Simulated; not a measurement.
# NH3, HSE06: a self-consistent calculation at fixed positions

Program: an electronic-structure code (development build), plane waves with its own PAW datasets. The system is an isolated atom, molecule or cluster in a periodic box.

## Input

Lengths are in Å, energies in eV and positions fractional. Keys for the starting density, mixing and convergence are left out.

```yaml
crystal:
  lattice:
    - [10.402737, 0.0, 0.0]
    - [0.0, 10.717326, 0.0]
    - [0.0, 0.0, 10.410367]
  atoms:
    - { symbol: "N", position: [0.480417102, 0.511208098, 0.529972837] }
    - { symbol: H, position: [0.445184068, 0.547579076, 0.444857759] }
    - { symbol: H, position: [0.516061592, 0.43211641, 0.524209785] }
    - { symbol: H, position: [0.554815932, 0.56788359, 0.555142241] }
kpoints:
  mp_grid: { grid: [1, 1, 1], shift: [0, 0, 0] }
magnetization:
  spin_polarized: false
scf:
  occupations: { method: gaussian, width: 0.0524 }
hamiltonian:
  pseudopotentials: { kind: paw }
  xc: hse06
basis:
  ecutwfc: 420
```

## Result

- Free energy: -432.4071 eV per cell, -108.1018 eV per atom (its zero depends on the PAW datasets)
- Valence electrons: 8
- k-points at the start of the run: 1
- Spin: not polarised

Electrons near each atom are the smooth valence density's integral over a sphere (radii in Å: N 1.02, H 0.66). The spheres may overlap, only waves up to 11 Å⁻¹ are summed, and the values aren't ionic charges.

| Atom | Electrons |
|---|---|
| N 1 | 5.53 |
| H 2 | 0.93 |
| H 3 | 1.15 |
| H 4 | 0.97 |

Long-wave Fourier components of the smooth valence density, as its integral over the cell times exp(-iG·r), in electrons:

| h k l | d, Å | Re | Im |
|---|---|---|---|
| 0 1 0 | 10.717 | -7.55 | 0.62 |
| 0 0 1 | 10.410 | -7.49 | 1.16 |
| 1 0 0 | 10.403 | -7.55 | -0.62 |
| 0 1 1 | 7.467 | 7.01 | -1.65 |
| 0 1 -1 | 7.467 | 7.14 | 0.53 |
| 1 1 0 | 7.465 | 7.18 | 0.04 |
| 1 -1 0 | 7.465 | 7.09 | 1.17 |
| 1 0 1 | 7.359 | 7.08 | -0.53 |
| 1 0 -1 | 7.359 | 7.07 | 1.67 |
| 1 1 1 | 6.066 | -6.69 | 0.95 |
| 1 1 -1 | 6.066 | -6.78 | -1.05 |
| 1 -1 1 | 6.066 | -6.72 | 0.00 |
| 1 -1 -1 | 6.066 | -6.57 | -2.14 |
| 0 2 0 | 5.359 | 6.36 | -1.09 |

This state isn't known to be the ground state.
